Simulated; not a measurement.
# TeI2Eu2, r2SCAN0: a self-consistent calculation at fixed positions

Program: an electronic-structure code (development build), plane waves with its own PAW datasets. The cell is a known structure type with other elements put in, at an estimated volume. It was generated, and needn't be a real material.

## Input

Lengths are in Å, energies in eV and positions fractional. Keys for the starting density, mixing and convergence are left out.

```yaml
crystal:
  lattice:
    - [0.0, 4.71607808, 0.0]
    - [4.71607808, 0.0, 0.0]
    - [2.35803904, 2.35803904, -7.46095495]
  atoms:
    - { symbol: Te, position: [0.0, 0.0, 0.0] }
    - { symbol: I, position: [0.25, 0.75, 0.5] }
    - { symbol: I, position: [0.75, 0.25, 0.5] }
    - { symbol: Eu, position: [0.33969, 0.33969, 0.32062], spin: 7.0 }
    - { symbol: Eu, position: [0.66031, 0.66031, 0.67938], spin: 7.0 }
kpoints:
  mp_grid: { grid: [2, 2, 1], shift: [0, 0, 0] }
magnetization:
  spin_polarized: true
scf:
  occupations: { method: fermi_dirac, width: 0.012 }
hamiltonian:
  pseudopotentials: { kind: paw }
  xc: r2scan0
basis:
  ecutwfc: 500
```

## Result

The hybrid ran on the mesh above. Its free energy and density were then corrected to a 4×4×3 mesh, by adding the change that an r2SCAN run showed between the two meshes.

- Free energy: -39608.5247 eV per cell, -7921.7049 eV per atom (its zero depends on the PAW datasets)
- Valence electrons: 84
- k-points at the start of the run: 3
- Spin: collinear
- Total spin moment of the cell: about 14.0 μB

Electrons near each atom are the smooth valence density's integral over a sphere (radii in Å: Te 1.40, I 1.40, Eu 1.40). The spheres may overlap, only waves up to 11 Å⁻¹ are summed, and the values aren't ionic charges. The spin moments are the program's own, from other spheres that don't overlap.

| Atom | Electrons | Spin moment, μB |
|---|---|---|
| Te 1 | 14.03 | -0.08 |
| I 2 | 15.59 | -0.03 |
| I 3 | 15.59 | -0.03 |
| Eu 4 | 15.18 | 6.85 |
| Eu 5 | 15.18 | 6.85 |

Long-wave Fourier components of the smooth valence density, as its integral over the cell times exp(-iG·r), in electrons:

| h k l | d, Å | Re | Im |
|---|---|---|---|
| 0 0 1 | 7.461 | -29.0 | 0.00 |
| 0 1 0 | 4.497 | -1.04 | 0.00 |
| 0 1 1 | 4.497 | -1.04 | 0.00 |
| 1 0 0 | 4.497 | -1.04 | 0.00 |
| 1 0 1 | 4.497 | -1.04 | 0.00 |
| 0 0 2 | 3.731 | 20.7 | 0.00 |
| 0 1 2 | 3.422 | 32.2 | 0.00 |
| 0 1 -1 | 3.422 | 32.2 | 0.00 |
| 1 0 2 | 3.422 | 32.2 | 0.00 |
| 1 0 -1 | 3.422 | 32.2 | 0.00 |
| 1 1 1 | 3.335 | 9.37 | 0.00 |
| 1 -1 0 | 3.335 | 9.37 | 0.00 |
| 1 1 0 | 3.045 | 21.4 | 0.00 |
| 1 1 2 | 3.045 | 21.4 | 0.00 |

This state isn't known to be the ground state.
